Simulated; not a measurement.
# NbF6Rb2, PBE: a self-consistent calculation at fixed positions

Program: an electronic-structure code (development build), plane waves with its own PAW datasets. The cell is disordered. It was generated, and needn't be a real material.

## Input

Lengths are in Å, energies in eV and positions fractional. Keys for the starting density, mixing and convergence are left out.

```yaml
crystal:
  lattice:
    - [4.693291, 0.65393, 0.313276]
    - [-0.099719, 5.52063, 0.887317]
    - [0.294759, -0.943618, 5.873887]
  atoms:
    - { symbol: Nb, position: [0.591668, 0.023995, 0.843452] }
    - { symbol: F, position: [0.36947, 0.780815, 0.603057] }
    - { symbol: F, position: [0.256427, 0.96078, 0.155985] }
    - { symbol: F, position: [0.718565, 0.633589, 0.685546] }
    - { symbol: F, position: [0.143106, 0.355191, 0.968083] }
    - { symbol: F, position: [0.613089, 0.022287, 0.248508] }
    - { symbol: F, position: [0.0564, 0.697481, 0.297477] }
    - { symbol: Rb, position: [0.096185, 0.252805, 0.523348] }
    - { symbol: Rb, position: [0.600764, 0.531315, 0.133441] }
kpoints:
  mp_grid: { grid: [4, 3, 3], shift: [0.5, 0.0, 0.5] }
magnetization:
  spin_polarized: false
scf:
  occupations: { method: fermi_dirac }
  lower_state_search: "off"
hamiltonian:
  pseudopotentials: { kind: paw }
  xc: pbe
basis:
  ecutwfc: 420
```

## Result

- Free energy: -15931.1540 eV per cell, -1770.1282 eV per atom (its zero depends on the PAW datasets)
- Energy extrapolated to zero smearing: -15930.9574 eV per cell
- Valence electrons: 73
- k-points at the start of the run: 18
- Spin: not polarised

Electrons near each atom are the smooth valence density's integral over a sphere (radii in Å: Nb 1.40, F 0.96, Rb 1.40). The spheres may overlap, only waves up to 11 Å⁻¹ are summed, and the values aren't ionic charges.

| Atom | Electrons |
|---|---|
| Nb 1 | 10.67 |
| F 2 | 6.58 |
| F 3 | 6.56 |
| F 4 | 6.62 |
| F 5 | 6.61 |
| F 6 | 6.60 |
| F 7 | 6.57 |
| Rb 8 | 7.49 |
| Rb 9 | 7.52 |

Long-wave Fourier components of the smooth valence density, as its integral over the cell times exp(-iG·r), in electrons:

| h k l | d, Å | Re | Im |
|---|---|---|---|
| 0 0 1 | 5.931 | 3.97 | -2.80 |
| 0 1 0 | 5.545 | 6.55 | 6.25 |
| 1 0 0 | 4.689 | -8.27 | -2.81 |
| 0 1 -1 | 4.077 | 0.12 | -4.86 |
| 0 1 1 | 4.025 | 3.66 | -8.80 |
| 1 0 1 | 3.857 | -11.3 | -3.92 |
| 1 1 0 | 3.833 | -14.6 | -8.07 |
| 1 0 -1 | 3.522 | 0.56 | 6.22 |
| 1 -1 0 | 3.372 | -8.50 | 3.80 |
| 1 1 1 | 3.323 | 1.61 | -2.19 |
| 1 1 -1 | 3.125 | -10.9 | 11.1 |
| 1 -1 1 | 3.030 | -9.60 | 2.73 |
| 0 0 2 | 2.965 | -8.36 | -8.29 |
| 1 -1 -1 | 2.841 | 9.46 | -3.95 |

This state isn't known to be the ground state.
